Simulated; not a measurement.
# Zr2Br6, PBEsol with spin-orbit coupling: a self-consistent calculation at fixed positions

Program: an electronic-structure code (development build), plane waves with its own PAW datasets. The cell is a known structure type with other elements put in, at an estimated volume. It was generated, and needn't be a real material.

## Input

Lengths are in Å, energies in eV and positions fractional. Keys for the starting density, mixing and convergence are left out.

```yaml
crystal:
  lattice:
    - [3.292006, 5.701918, 0.0]
    - [-3.292006, 5.701918, 0.0]
    - [0.0, 0.0, 6.030047]
  atoms:
    - { symbol: Zr, position: [0.0, 0.0, 0.0] }
    - { symbol: Zr, position: [0.0, 0.0, 0.5] }
    - { symbol: Br, position: [0.325, 0.675, 0.25] }
    - { symbol: Br, position: [0.325, 0.0, 0.75] }
    - { symbol: Br, position: [0.0, 0.325, 0.25] }
    - { symbol: Br, position: [0.675, 0.325, 0.75] }
    - { symbol: Br, position: [0.675, 0.0, 0.25] }
    - { symbol: Br, position: [0.0, 0.675, 0.75] }
kpoints:
  mp_grid: { grid: [3, 3, 3], shift: [0.0, 0.0, 0.5] }
magnetization:
  noncollinear: true
  spin_orbit: true
scf:
  occupations: { method: fermi_dirac, width: 0.0482 }
hamiltonian:
  pseudopotentials: { kind: paw_fr }
  xc: pbesol
basis:
  ecutwfc: 420
```

## Result

- Free energy: -24690.7099 eV per cell, -3086.3387 eV per atom (its zero depends on the PAW datasets)
- Energy extrapolated to zero smearing: -24690.6754 eV per cell
- Valence electrons: 66
- k-points at the start of the run: 6
- Spin: spinor wavefunctions, with every site's spin moment under 0.01 μB

Electrons near each atom are the smooth valence density's integral over a sphere (radii in Å: Zr 1.40, Br 1.40). The spheres may overlap, only waves up to 11 Å⁻¹ are summed, and the values aren't ionic charges.

| Atom | Electrons |
|---|---|
| Zr 1 | 10.22 |
| Zr 2 | 10.22 |
| Br 3 | 6.16 |
| Br 4 | 6.16 |
| Br 5 | 6.16 |
| Br 6 | 6.16 |
| Br 7 | 6.16 |
| Br 8 | 6.16 |

Long-wave Fourier components of the smooth valence density, as its integral over the cell times exp(-iG·r), in electrons:

| h k l | d, Å | Re | Im |
|---|---|---|---|
| 0 1 0 | 5.702 | 20.0 | 0.00 |
| 1 0 0 | 5.702 | 20.0 | 0.00 |
| 1 1 0 | 5.702 | 20.0 | 0.00 |
| 1 2 0 | 3.292 | 3.25 | 0.00 |
| 1 -1 0 | 3.292 | 3.25 | 0.00 |
| 2 1 0 | 3.292 | 3.25 | 0.00 |
| 0 0 2 | 3.015 | -5.66 | 0.00 |
| 1 2 1 | 2.889 | 13.7 | 0.00 |
| 1 2 -1 | 2.889 | -13.7 | 0.00 |
| 1 -1 1 | 2.889 | 13.7 | 0.00 |
| 1 -1 -1 | 2.889 | -13.7 | 0.00 |
| 2 1 1 | 2.889 | -13.7 | 0.00 |
| 2 1 -1 | 2.889 | 13.7 | 0.00 |
| 0 2 0 | 2.851 | 10.1 | 0.00 |

This state isn't known to be the ground state.
